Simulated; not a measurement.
# Li3In2, a composed functional: a self-consistent calculation at fixed positions

Program: an electronic-structure code (development build), plane waves with its own PAW datasets. The cell is strained, with displaced atoms. It was generated, and needn't be a real material.

## Input

Lengths are in Å, energies in eV and positions fractional. Keys for the starting density, mixing and convergence are left out.

```yaml
crystal:
  lattice:
    - [4.573702, -0.067317, -0.013303]
    - [-2.345149, 3.990852, 0.10939]
    - [-2.32005, 1.475486, 4.793819]
  atoms:
    - { symbol: Li, position: [0.009004, 0.007904, 0.992337] }
    - { symbol: Li, position: [0.398158, 0.58539, 0.20834] }
    - { symbol: Li, position: [0.594374, 0.392266, 0.812947] }
    - { symbol: In, position: [0.798384, 0.210831, 0.36657] }
    - { symbol: In, position: [0.211377, 0.802907, 0.612213] }
kpoints:
  mp_grid: { grid: [5, 5, 4], shift: [0.5, 0.0, 0.0] }
magnetization:
  spin_polarized: false
scf:
  occupations: { method: fermi_dirac }
  lower_state_search: "off"
hamiltonian:
  pseudopotentials: { kind: paw }
  xc: { exchange: r2scan, correlation: pbe }
basis:
  ecutwfc: 500
```

## Result

- Free energy: -11839.9985 eV per cell, -2367.9997 eV per atom (its zero depends on the PAW datasets)
- Energy extrapolated to zero smearing: -11839.9811 eV per cell
- Valence electrons: 35
- k-points at the start of the run: 51
- Spin: not polarised

Electrons near each atom are the smooth valence density's integral over a sphere (radii in Å: Li 1.40, In 1.40). The spheres may overlap, only waves up to 11 Å⁻¹ are summed, and the values aren't ionic charges.

| Atom | Electrons |
|---|---|
| Li 1 | 2.63 |
| Li 2 | 2.79 |
| Li 3 | 2.79 |
| In 4 | 11.60 |
| In 5 | 11.57 |

Long-wave Fourier components of the smooth valence density, as its integral over the cell times exp(-iG·r), in electrons:

| h k l | d, Å | Re | Im |
|---|---|---|---|
| 0 0 1 | 4.748 | -10.7 | -0.97 |
| 1 -1 -1 | 3.890 | 3.09 | -0.42 |
| 1 0 0 | 3.790 | 3.53 | -0.35 |
| 0 1 0 | 3.758 | 3.75 | -0.57 |
| 0 1 1 | 3.534 | -12.0 | -0.35 |
| 1 -1 0 | 3.449 | -11.1 | -0.25 |
| 1 0 -1 | 3.396 | -11.4 | 1.31 |
| 1 -1 -2 | 2.703 | 5.73 | -1.28 |
| 1 0 1 | 2.661 | 5.35 | 0.35 |
| 0 1 -1 | 2.580 | 4.98 | -1.20 |
| 0 0 2 | 2.374 | -0.65 | 0.52 |
| 0 1 2 | 2.370 | 16.1 | 0.90 |
| 1 -2 -1 | 2.312 | 16.2 | -0.29 |
| 1 -1 1 | 2.290 | 15.7 | 0.58 |

This state isn't known to be the ground state.
